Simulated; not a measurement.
# ScCl5, PBE: a self-consistent calculation at fixed positions

Program: an electronic-structure code (development build), plane waves with its own PAW datasets. The system is an isolated atom, molecule or cluster in a periodic box.

## Input

Lengths are in Å, energies in eV and positions fractional. Keys for the starting density, mixing and convergence are left out.

```yaml
crystal:
  lattice:
    - [13.779474, 0.0, 0.0]
    - [0.0, 14.64305, 0.0]
    - [0.0, 0.0, 14.284362]
  atoms:
    - { symbol: Sc, position: [0.519446365, 0.4988718, 0.524812252] }
    - { symbol: Cl, position: [0.63628029, 0.548841628, 0.649136128] }
    - { symbol: Cl, position: [0.561232871, 0.522393482, 0.350863872] }
    - { symbol: Cl, position: [0.36371971, 0.420881673, 0.567311132] }
    - { symbol: Cl, position: [0.434207161, 0.657730699, 0.525952788] }
    - { symbol: Cl, position: [0.602475926, 0.342269301, 0.515763543] }
kpoints:
  mp_grid: { grid: [1, 1, 1], shift: [0.0, 0.0, 0.0] }
magnetization:
  spin_polarized: false
scf:
  occupations: { method: cold, width: 0.0241 }
  lower_state_search: "off"
hamiltonian:
  pseudopotentials: { kind: paw }
  xc: pbe
basis:
  ecutwfc: 420
```

## Result

- Free energy: -7538.5932 eV per cell, -1256.4322 eV per atom (its zero depends on the PAW datasets)
- Energy extrapolated to zero smearing: -7538.5880 eV per cell
- Valence electrons: 46
- k-points at the start of the run: 1
- Spin: not polarised

Electrons near each atom are the smooth valence density's integral over a sphere (radii in Å: Sc 1.40, Cl 1.28). The spheres may overlap, only waves up to 11 Å⁻¹ are summed, and the values aren't ionic charges.

| Atom | Electrons |
|---|---|
| Sc 1 | 9.35 |
| Cl 2 | 6.06 |
| Cl 3 | 6.03 |
| Cl 4 | 6.05 |
| Cl 5 | 6.00 |
| Cl 6 | 6.01 |

Long-wave Fourier components of the smooth valence density, as its integral over the cell times exp(-iG·r), in electrons:

| h k l | d, Å | Re | Im |
|---|---|---|---|
| 0 1 0 | 14.643 | -37.2 | -0.31 |
| 0 0 1 | 14.284 | -38.1 | 6.19 |
| 1 0 0 | 13.780 | -37.2 | 5.16 |
| 0 1 1 | 10.225 | 30.1 | -3.44 |
| 0 1 -1 | 10.225 | 29.9 | 5.96 |
| 1 1 0 | 10.035 | 31.4 | -5.44 |
| 1 -1 0 | 10.035 | 28.9 | -4.10 |
| 1 0 1 | 9.917 | 31.0 | -5.77 |
| 1 0 -1 | 9.917 | 31.2 | 0.97 |
| 1 1 1 | 8.211 | -26.7 | 3.18 |
| 1 1 -1 | 8.211 | -26.9 | 0.95 |
| 1 -1 1 | 8.211 | -22.2 | 5.69 |
| 1 -1 -1 | 8.211 | -22.9 | -1.27 |
| 0 2 0 | 7.322 | 19.0 | 0.04 |

This state isn't known to be the ground state.
